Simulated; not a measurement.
# Pb2Sb2O4Cd2, PBE: a self-consistent calculation at fixed positions

Program: an electronic-structure code (development build), plane waves with its own PAW datasets. The cell is a known structure type with other elements put in, then strained and with its atoms displaced. It was generated, and needn't be a real material.

## Input

Lengths are in Å, energies in eV and positions fractional. Keys for the starting density, mixing and convergence are left out.

```yaml
crystal:
  lattice:
    - [5.405731, 0.026639, 0.014408]
    - [2.673756, -5.943885, 0.028754]
    - [-0.014009, 0.019176, -5.259896]
  atoms:
    - { symbol: Pb, position: [0.370735, 0.235684, 0.737939] }
    - { symbol: Pb, position: [0.628902, 0.760016, 0.248273] }
    - { symbol: Sb, position: [0.092691, 0.83557, 0.752973] }
    - { symbol: Sb, position: [0.923587, 0.146313, 0.251451] }
    - { symbol: O, position: [0.214535, 0.003094, 0.998688] }
    - { symbol: O, position: [0.777315, 0.999603, 0.504013] }
    - { symbol: O, position: [0.774981, 0.007831, 0.007969] }
    - { symbol: O, position: [0.199212, 0.996928, 0.479906] }
    - { symbol: Cd, position: [0.749212, 0.506371, 0.756253] }
    - { symbol: Cd, position: [0.255978, 0.494165, 0.237463] }
kpoints:
  mp_grid: { grid: [4, 3, 4], shift: [0.0, 0.0, 0.5] }
magnetization:
  spin_polarized: false
scf:
  occupations: { method: fermi_dirac }
  lower_state_search: "off"
hamiltonian:
  pseudopotentials: { kind: paw }
  xc: pbe
basis:
  ecutwfc: 420
```

## Result

- Free energy: -55554.6492 eV per cell, -5555.4649 eV per atom (its zero depends on the PAW datasets)
- Energy extrapolated to zero smearing: -55554.5901 eV per cell
- Valence electrons: 122
- k-points at the start of the run: 24
- Spin: not polarised

Electrons near each atom are the smooth valence density's integral over a sphere (radii in Å: Pb 1.40, Sb 1.40, O 0.95, Cd 1.40). The spheres may overlap, only waves up to 11 Å⁻¹ are summed, and the values aren't ionic charges.

| Atom | Electrons |
|---|---|
| Pb 1 | 11.97 |
| Pb 2 | 11.98 |
| Sb 3 | 13.53 |
| Sb 4 | 14.04 |
| O 5 | 5.83 |
| O 6 | 5.78 |
| O 7 | 5.80 |
| O 8 | 5.88 |
| Cd 9 | 18.77 |
| Cd 10 | 18.78 |

Long-wave Fourier components of the smooth valence density, as its integral over the cell times exp(-iG·r), in electrons:

| h k l | d, Å | Re | Im |
|---|---|---|---|
| 0 1 0 | 5.957 | 2.41 | 0.62 |
| 0 0 1 | 5.260 | 1.48 | -0.79 |
| 1 0 0 | 4.941 | 9.57 | -0.75 |
| 1 1 0 | 4.904 | 9.07 | 0.13 |
| 0 1 -1 | 3.957 | -1.73 | 2.10 |
| 0 1 1 | 3.929 | -1.94 | -0.94 |
| 1 0 -1 | 3.605 | 7.19 | -0.12 |
| 1 1 -1 | 3.601 | -9.51 | 0.97 |
| 1 0 1 | 3.598 | -7.40 | -0.55 |
| 1 1 1 | 3.573 | 9.63 | -0.99 |
| 1 -1 0 | 3.216 | 17.2 | 0.02 |
| 1 2 0 | 3.186 | 17.6 | 0.55 |
| 0 2 0 | 2.978 | 23.2 | -1.68 |
| 1 -1 1 | 2.747 | 50.3 | -1.72 |

This state isn't known to be the ground state.
